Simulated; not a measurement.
# GeCu2Se4Cd, RPBE +U: a self-consistent calculation at fixed positions

Program: an electronic-structure code (development build), plane waves with its own PAW datasets. The cell matches entry 1531472 of the Crystallography Open Database, at 0.980 times its volume per atom.

## Input

Lengths are in Å, energies in eV and positions fractional. Keys for the starting density, mixing and convergence are left out.

```yaml
crystal:
  lattice:
    - [0.0, 5.709821, 0.0]
    - [5.709821, 0.0, 0.0]
    - [2.854911, 2.854911, -5.489751]
  atoms:
    - { symbol: Ge, position: [0.5, 0.5, 0.0] }
    - { symbol: Cu, position: [0.25, 0.75, 0.5], spin: 1, spin_axis: [0.46013, -0.78773, -0.40959] }
    - { symbol: Cu, position: [0.75, 0.25, 0.5], spin: 1, spin_axis: [0.93547, 0.26133, -0.23794] }
    - { symbol: Se, position: [0.4042, 0.4042, 0.7326] }
    - { symbol: Se, position: [0.5958, 0.1368, 0.2674] }
    - { symbol: Se, position: [0.8632, 0.8632, 0.7326] }
    - { symbol: Se, position: [0.1368, 0.5958, 0.2674] }
    - { symbol: Cd, position: [0.0, 0.0, 0.0] }
kpoints:
  mp_grid: { grid: [4, 4, 4], shift: [0.0, 0.0, 0.5] }
magnetization:
  noncollinear: true
  spin_orbit: false
scf:
  occupations: { method: gaussian, width: 0.1101 }
hamiltonian:
  pseudopotentials: { kind: paw }
  xc: rpbe
  hubbard:
    projectors: all-electron-ortho-atomic
    sites: [{ species: Cu, l: d, u_eff: 4.32 }]
basis:
  ecutwfc: 420
```

## Result

- Free energy: -47726.4259 eV per cell, -5965.8032 eV per atom (its zero depends on the PAW datasets)
- Energy extrapolated to zero smearing: -47726.4259 eV per cell
- Valence electrons: 136
- k-points at the start of the run: 64
- Spin: spinor wavefunctions, with every site's spin moment under 0.01 μB

Electrons near each atom are the smooth valence density's integral over a sphere (radii in Å: Ge 1.40, Cu 1.40, Se 1.40, Cd 1.40). The spheres may overlap, only waves up to 11 Å⁻¹ are summed, and the values aren't ionic charges.

| Atom | Electrons |
|---|---|
| Ge 1 | 13.11 |
| Cu 2 | 18.67 |
| Cu 3 | 18.67 |
| Se 4 | 15.19 |
| Se 5 | 15.19 |
| Se 6 | 15.19 |
| Se 7 | 15.19 |
| Cd 8 | 18.74 |

Eigenvalues of the Hubbard occupation matrices (spin and orbital together):

- Cu 2 3d: 0.98 0.98 0.99 0.99 0.99 0.99 0.99 0.99 0.99 0.99
- Cu 3 3d: 0.98 0.98 0.99 0.99 0.99 0.99 0.99 0.99 0.99 0.99

Long-wave Fourier components of the smooth valence density, as its integral over the cell times exp(-iG·r), in electrons:

| h k l | d, Å | Re | Im |
|---|---|---|---|
| 0 0 1 | 5.490 | -11.3 | 0.00 |
| 0 1 1 | 5.066 | 0.44 | 0.00 |
| 1 0 1 | 5.066 | 0.44 | 0.00 |
| 0 1 0 | 5.066 | 0.44 | 0.00 |
| 1 0 0 | 5.066 | 0.44 | 0.00 |
| 1 -1 0 | 4.037 | -5.05 | 0.00 |
| 1 1 1 | 4.037 | -5.05 | 0.00 |
| 1 1 2 | 3.252 | 54.3 | -44.8 |
| 1 -1 1 | 3.252 | 54.3 | 44.8 |
| 1 -1 -1 | 3.252 | 54.3 | -44.8 |
| 1 1 0 | 3.252 | 54.3 | 44.8 |
| 0 1 2 | 3.081 | 8.68 | 0.00 |
| 1 0 2 | 3.081 | 8.68 | 0.00 |
| 0 1 -1 | 3.081 | 8.68 | 0.00 |

This state isn't known to be the ground state.
